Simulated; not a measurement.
# Br2K2H2, r2SCAN: a self-consistent calculation at fixed positions

Program: an electronic-structure code (development build), plane waves with its own PAW datasets. The cell is a known structure type with other elements put in, then strained and with its atoms displaced. It was generated, and needn't be a real material.

## Input

Lengths are in Å, energies in eV and positions fractional. Keys for the starting density, mixing and convergence are left out.

```yaml
crystal:
  lattice:
    - [4.415691, -0.13444, -0.011046]
    - [-0.13444, 4.319322, 0.097933]
    - [-0.018012, 0.159693, 7.054784]
  atoms:
    - { symbol: Br, position: [0.263906, 0.20267, 0.659587] }
    - { symbol: Br, position: [0.724704, 0.765112, 0.373356] }
    - { symbol: K, position: [0.185596, 0.248343, 0.170114] }
    - { symbol: K, position: [0.724963, 0.677563, 0.856182] }
    - { symbol: H, position: [0.806972, 0.31706, 0.986007] }
    - { symbol: H, position: [0.230295, 0.761119, 0.001971] }
kpoints:
  mp_grid: { grid: [4, 4, 3], shift: [0.0, 0.0, 0.5] }
magnetization:
  spin_polarized: false
scf:
  occupations: { method: fermi_dirac }
  lower_state_search: "off"
hamiltonian:
  pseudopotentials: { kind: paw }
  xc: r2scan
basis:
  ecutwfc: 500
```

## Result

- Free energy: -8702.8016 eV per cell, -1450.4669 eV per atom (its zero depends on the PAW datasets)
- Energy extrapolated to zero smearing: -8702.6923 eV per cell
- Valence electrons: 34
- k-points at the start of the run: 26
- Spin: not polarised

Electrons near each atom are the smooth valence density's integral over a sphere (radii in Å: Br 1.40, K 1.40, H 0.66). The spheres may overlap, only waves up to 11 Å⁻¹ are summed, and the values aren't ionic charges.

| Atom | Electrons |
|---|---|
| Br 1 | 5.95 |
| Br 2 | 5.98 |
| K 3 | 7.90 |
| K 4 | 7.96 |
| H 5 | 0.59 |
| H 6 | 0.55 |

Long-wave Fourier components of the smooth valence density, as its integral over the cell times exp(-iG·r), in electrons:

| h k l | d, Å | Re | Im |
|---|---|---|---|
| 0 0 1 | 7.049 | 3.02 | 0.13 |
| 1 0 0 | 4.409 | 0.83 | 0.38 |
| 0 1 0 | 4.310 | -1.27 | -0.37 |
| 0 1 1 | 3.753 | -6.05 | -1.66 |
| 1 0 -1 | 3.743 | 4.90 | 2.94 |
| 1 0 1 | 3.733 | -1.77 | -2.30 |
| 0 1 -1 | 3.606 | 0.68 | 1.20 |
| 0 0 2 | 3.525 | -4.58 | 1.23 |
| 1 -1 0 | 3.181 | 14.4 | -0.07 |
| 1 1 0 | 2.992 | -13.1 | -6.14 |
| 1 -1 -1 | 2.939 | -3.58 | 0.04 |
| 1 -1 1 | 2.862 | 4.66 | -0.18 |
| 0 1 2 | 2.791 | -12.6 | 0.02 |
| 1 1 1 | 2.784 | 0.41 | -2.10 |

This state isn't known to be the ground state.
